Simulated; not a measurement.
# HgCe3, ωPBEh: a self-consistent calculation at fixed positions

Program: an electronic-structure code (development build), plane waves with its own PAW datasets. The cell is a known structure type with other elements put in, at an estimated volume. It was generated, and needn't be a real material.

## Input

Lengths are in Å, energies in eV and positions fractional. Keys for the starting density, mixing and convergence are left out.

```yaml
crystal:
  lattice:
    - [5.006754, 0.0, 0.0]
    - [0.0, 5.006754, 0.0]
    - [0.0, 0.0, 5.006754]
  atoms:
    - { symbol: Hg, position: [0.0, 0.0, 0.0], spin: 0.0 }
    - { symbol: Ce, position: [0.0, 0.5, 0.5], spin: 1.0 }
    - { symbol: Ce, position: [0.5, 0.0, 0.5], spin: 1.0 }
    - { symbol: Ce, position: [0.5, 0.5, 0.0], spin: 1.0 }
kpoints:
  mp_grid: { grid: [4, 4, 4], shift: [0, 0, 0] }
magnetization:
  spin_polarized: true
scf:
  occupations: { method: fermi_dirac, width: 0.0154 }
hamiltonian:
  pseudopotentials: { kind: paw }
  xc: wpbeh
basis:
  ecutwfc: 420
```

## Result

- Free energy: -33528.3241 eV per cell, -8382.0810 eV per atom (its zero depends on the PAW datasets)
- Energy extrapolated to zero smearing: -33528.3233 eV per cell
- Valence electrons: 56
- k-points at the start of the run: 10
- Spin: collinear
- Total spin moment of the cell: about 4.3 μB

Electrons near each atom are the smooth valence density's integral over a sphere (radii in Å: Hg 1.40, Ce 1.40). The spheres may overlap, only waves up to 11 Å⁻¹ are summed, and the values aren't ionic charges. The spin moments are the program's own, from other spheres that don't overlap.

| Atom | Electrons | Spin moment, μB |
|---|---|---|
| Hg 1 | 18.61 | -0.06 |
| Ce 2 | 9.35 | 1.28 |
| Ce 3 | 9.35 | 1.28 |
| Ce 4 | 9.35 | 1.28 |

Long-wave Fourier components of the smooth valence density, as its integral over the cell times exp(-iG·r), in electrons:

| h k l | d, Å | Re | Im |
|---|---|---|---|
| 0 0 1 | 5.007 | 8.55 | 0.00 |
| 0 1 0 | 5.007 | 8.55 | 0.00 |
| 1 0 0 | 5.007 | 8.55 | 0.00 |
| 0 1 1 | 3.540 | 8.42 | 0.00 |
| 0 1 -1 | 3.540 | 8.42 | 0.00 |
| 1 0 1 | 3.540 | 8.42 | 0.00 |
| 1 0 -1 | 3.540 | 8.42 | 0.00 |
| 1 1 0 | 3.540 | 8.42 | 0.00 |
| 1 -1 0 | 3.540 | 8.42 | 0.00 |
| 1 1 1 | 2.891 | 24.7 | 0.00 |
| 1 1 -1 | 2.891 | 24.7 | 0.00 |
| 1 -1 1 | 2.891 | 24.7 | 0.00 |
| 1 -1 -1 | 2.891 | 24.7 | 0.00 |
| 0 0 2 | 2.503 | 19.9 | 0.00 |

This state isn't known to be the ground state. A hybrid can settle in a wrong state on a partly filled d or f shell, so these values are doubtful.
